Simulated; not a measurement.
# Zr2Ti2As2, PBE: a self-consistent calculation at fixed positions

Program: an electronic-structure code (development build), plane waves with its own PAW datasets. The cell is strained, with displaced atoms. It was generated, and needn't be a real material.

## Input

Lengths are in Å, energies in eV and positions fractional. Keys for the starting density, mixing and convergence are left out.

```yaml
crystal:
  lattice:
    - [0.002649, 3.803039, -0.003855]
    - [3.799574, 0.002649, 0.00413]
    - [1.893052, 1.910367, -7.417824]
  atoms:
    - { symbol: Zr, position: [0.323747, 0.316484, 0.358967] }
    - { symbol: Zr, position: [0.672403, 0.678305, 0.646573] }
    - { symbol: Ti, position: [0.502955, 0.00689, 0.001825] }
    - { symbol: Ti, position: [0.014268, 0.483538, 0.003585] }
    - { symbol: As, position: [0.131562, 0.115745, 0.74079] }
    - { symbol: As, position: [0.878014, 0.86666, 0.259552] }
kpoints:
  mp_grid: { grid: [5, 5, 3], shift: [0.5, 0.5, 0.0] }
magnetization:
  spin_polarized: false
scf:
  occupations: { method: fermi_dirac }
  lower_state_search: "off"
hamiltonian:
  pseudopotentials: { kind: paw }
  xc: pbe
basis:
  ecutwfc: 420
```

## Result

- Free energy: -23085.2415 eV per cell, -3847.5403 eV per atom (its zero depends on the PAW datasets)
- Energy extrapolated to zero smearing: -23085.1826 eV per cell
- Valence electrons: 78
- k-points at the start of the run: 38
- Spin: not polarised

Electrons near each atom are the smooth valence density's integral over a sphere (radii in Å: Zr 1.40, Ti 1.40, As 1.40). The spheres may overlap, only waves up to 11 Å⁻¹ are summed, and the values aren't ionic charges.

| Atom | Electrons |
|---|---|
| Zr 1 | 10.05 |
| Zr 2 | 10.05 |
| Ti 3 | 11.12 |
| Ti 4 | 11.13 |
| As 5 | 14.45 |
| As 6 | 14.45 |

Long-wave Fourier components of the smooth valence density, as its integral over the cell times exp(-iG·r), in electrons:

| h k l | d, Å | Re | Im |
|---|---|---|---|
| 0 0 1 | 7.418 | 7.24 | -0.14 |
| 0 0 2 | 3.709 | -8.92 | -0.42 |
| 1 0 1 | 3.686 | 9.03 | -1.14 |
| 0 1 0 | 3.683 | 9.85 | -0.47 |
| 1 0 0 | 3.682 | 9.01 | -1.17 |
| 0 1 1 | 3.679 | 8.27 | -0.34 |
| 1 0 2 | 3.018 | -4.32 | -0.43 |
| 0 1 -1 | 3.016 | -3.51 | -1.64 |
| 1 0 -1 | 3.012 | -3.69 | 0.35 |
| 0 1 2 | 3.010 | -4.33 | -1.99 |
| 1 1 1 | 2.690 | 15.7 | 1.10 |
| 1 -1 0 | 2.686 | 15.7 | -0.52 |
| 1 1 0 | 2.529 | -18.4 | 0.13 |
| 1 1 2 | 2.529 | -20.2 | 0.71 |

This state isn't known to be the ground state.
